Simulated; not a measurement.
# O6Sr2ReDy, PBE: a self-consistent calculation at fixed positions

Program: an electronic-structure code (development build), plane waves with its own PAW datasets. The cell matches entry 1534230 of the Crystallography Open Database, at 0.989 times its volume per atom.

## Input

Lengths are in Å, energies in eV and positions fractional. Keys for the starting density, mixing and convergence are left out.

```yaml
crystal:
  lattice:
    - [0.0, 4.089749, 4.089749]
    - [4.089749, 0.0, 4.089749]
    - [4.089749, 4.089749, 0.0]
  atoms:
    - { symbol: O, position: [0.75, 0.25, 0.25] }
    - { symbol: O, position: [0.25, 0.75, 0.25] }
    - { symbol: O, position: [0.25, 0.75, 0.75] }
    - { symbol: O, position: [0.75, 0.25, 0.75] }
    - { symbol: O, position: [0.25, 0.25, 0.75] }
    - { symbol: O, position: [0.75, 0.75, 0.25] }
    - { symbol: Sr, position: [0.25, 0.25, 0.25] }
    - { symbol: Sr, position: [0.75, 0.75, 0.75] }
    - { symbol: Re, position: [0.0, 0.0, 0.0] }
    - { symbol: Dy, position: [0.5, 0.5, 0.5] }
kpoints:
  mp_grid: { grid: [4, 4, 4], shift: [0.0, 0.0, 0.0] }
magnetization:
  spin_polarized: false
scf:
  occupations: { method: fermi_dirac }
  lower_state_search: "off"
hamiltonian:
  pseudopotentials: { kind: paw }
  xc: pbe
basis:
  ecutwfc: 420
```

## Result

- Free energy: -31971.7671 eV per cell, -3197.1767 eV per atom (its zero depends on the PAW datasets)
- Energy extrapolated to zero smearing: -31971.4393 eV per cell
- Valence electrons: 91
- k-points at the start of the run: 8
- Spin: not polarised

Electrons near each atom are the smooth valence density's integral over a sphere (radii in Å: O 0.95, Sr 1.40, Re 1.40, Dy 1.40). The spheres may overlap, only waves up to 11 Å⁻¹ are summed, and the values aren't ionic charges.

| Atom | Electrons |
|---|---|
| O 1 | 5.71 |
| O 2 | 5.71 |
| O 3 | 5.71 |
| O 4 | 5.71 |
| O 5 | 5.71 |
| O 6 | 5.71 |
| Sr 7 | 7.97 |
| Sr 8 | 7.97 |
| Re 9 | 13.89 |
| Dy 10 | 18.95 |

Long-wave Fourier components of the smooth valence density, as the integral over the cell of the density times exp(-iG·r), in electrons:

| h k l | d, Å | Re | Im |
|---|---|---|---|
| 0 0 1 | 4.722 | -4.86 | 0.00 |
| 0 1 0 | 4.722 | -4.86 | 0.00 |
| 1 0 0 | 4.722 | -4.86 | 0.00 |
| 1 1 1 | 4.722 | -4.86 | 0.00 |
| 0 1 1 | 4.090 | 23.6 | 0.00 |
| 1 0 1 | 4.090 | 23.6 | 0.00 |
| 1 1 0 | 4.090 | 23.6 | 0.00 |
| 0 1 -1 | 2.892 | 20.1 | 0.00 |
| 1 0 -1 | 2.892 | 20.1 | 0.00 |
| 1 1 2 | 2.892 | 20.1 | 0.00 |
| 1 2 1 | 2.892 | 20.1 | 0.00 |
| 1 -1 0 | 2.892 | 20.1 | 0.00 |
| 2 1 1 | 2.892 | 20.1 | 0.00 |
| 0 1 2 | 2.466 | -4.38 | 0.00 |

This state isn't known to be the ground state. Spin polarisation was switched off, and a magnetic state may lie much lower.
